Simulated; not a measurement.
# KCrF6Cs2, a composed functional: a self-consistent calculation at fixed positions

Program: an electronic-structure code (development build), plane waves with its own PAW datasets. The cell is strained, with displaced atoms. It was generated, and needn't be a real material.

## Input

Lengths are in Å, energies in eV and positions fractional. Keys for the starting density, mixing and convergence are left out.

```yaml
crystal:
  lattice:
    - [-0.006137, 4.510622, 4.517774]
    - [4.522478, -0.012806, 4.524443]
    - [4.503194, 4.498006, 0.006478]
  atoms:
    - { symbol: K, position: [0.516842, 0.496176, 0.509169] }
    - { symbol: Cr, position: [0.008574, 0.983227, 0.036621] }
    - { symbol: F, position: [0.794124, 0.214171, 0.240434] }
    - { symbol: F, position: [0.205288, 0.80152, 0.191148] }
    - { symbol: F, position: [0.202245, 0.799837, 0.791863] }
    - { symbol: F, position: [0.778486, 0.26436, 0.76859] }
    - { symbol: F, position: [0.216015, 0.189867, 0.811981] }
    - { symbol: F, position: [0.80683, 0.75363, 0.189696] }
    - { symbol: Cs, position: [0.236126, 0.257615, 0.243164] }
    - { symbol: Cs, position: [0.735968, 0.717031, 0.788626] }
kpoints:
  mp_grid: { grid: [4, 4, 4], shift: [0.0, 0.0, 0.5] }
magnetization:
  spin_polarized: false
scf:
  occupations: { method: cold, width: 0.0129 }
  lower_state_search: "off"
hamiltonian:
  pseudopotentials: { kind: paw }
  xc: { exchange: r2scan, correlation: pbe }
total_charge: -2
basis:
  ecutwfc: 500
```

## Result

- Free energy: -21145.0759 eV per cell, -2114.5076 eV per atom (its zero depends on the PAW datasets)
- Energy extrapolated to zero smearing: -21145.0759 eV per cell
- Valence electrons: 85
- k-points at the start of the run: 32
- Spin: not polarised

Electrons near each atom are the smooth valence density's integral over a sphere (radii in Å: K 1.40, Cr 1.40, F 0.96, Cs 1.40). The spheres may overlap, only waves up to 11 Å⁻¹ are summed, and the values aren't ionic charges.

| Atom | Electrons |
|---|---|
| K 1 | 7.99 |
| Cr 2 | 15.47 |
| F 3 | 6.80 |
| F 4 | 6.97 |
| F 5 | 6.79 |
| F 6 | 6.77 |
| F 7 | 6.81 |
| F 8 | 6.79 |
| Cs 9 | 6.78 |
| Cs 10 | 6.79 |

Long-wave Fourier components of the smooth valence density, as its integral over the cell times exp(-iG·r), in electrons:

| h k l | d, Å | Re | Im |
|---|---|---|---|
| 0 1 0 | 5.228 | 10.9 | 0.93 |
| 1 0 0 | 5.218 | 15.4 | 0.14 |
| 1 1 1 | 5.208 | 12.4 | -1.36 |
| 0 0 1 | 5.199 | 16.5 | -2.30 |
| 1 1 0 | 4.518 | 21.9 | -5.28 |
| 0 1 1 | 4.516 | 21.1 | 1.37 |
| 1 0 1 | 4.511 | 21.3 | -8.28 |
| 1 -1 0 | 3.200 | 12.6 | -8.28 |
| 1 2 1 | 3.199 | 11.6 | -4.13 |
| 0 1 -1 | 3.192 | 12.8 | 7.27 |
| 2 1 1 | 3.192 | 12.5 | -4.37 |
| 1 0 -1 | 3.189 | 13.6 | 1.28 |
| 1 1 2 | 3.182 | 11.7 | -2.48 |
| 0 2 1 | 2.729 | -1.82 | 1.19 |

This state isn't known to be the ground state.
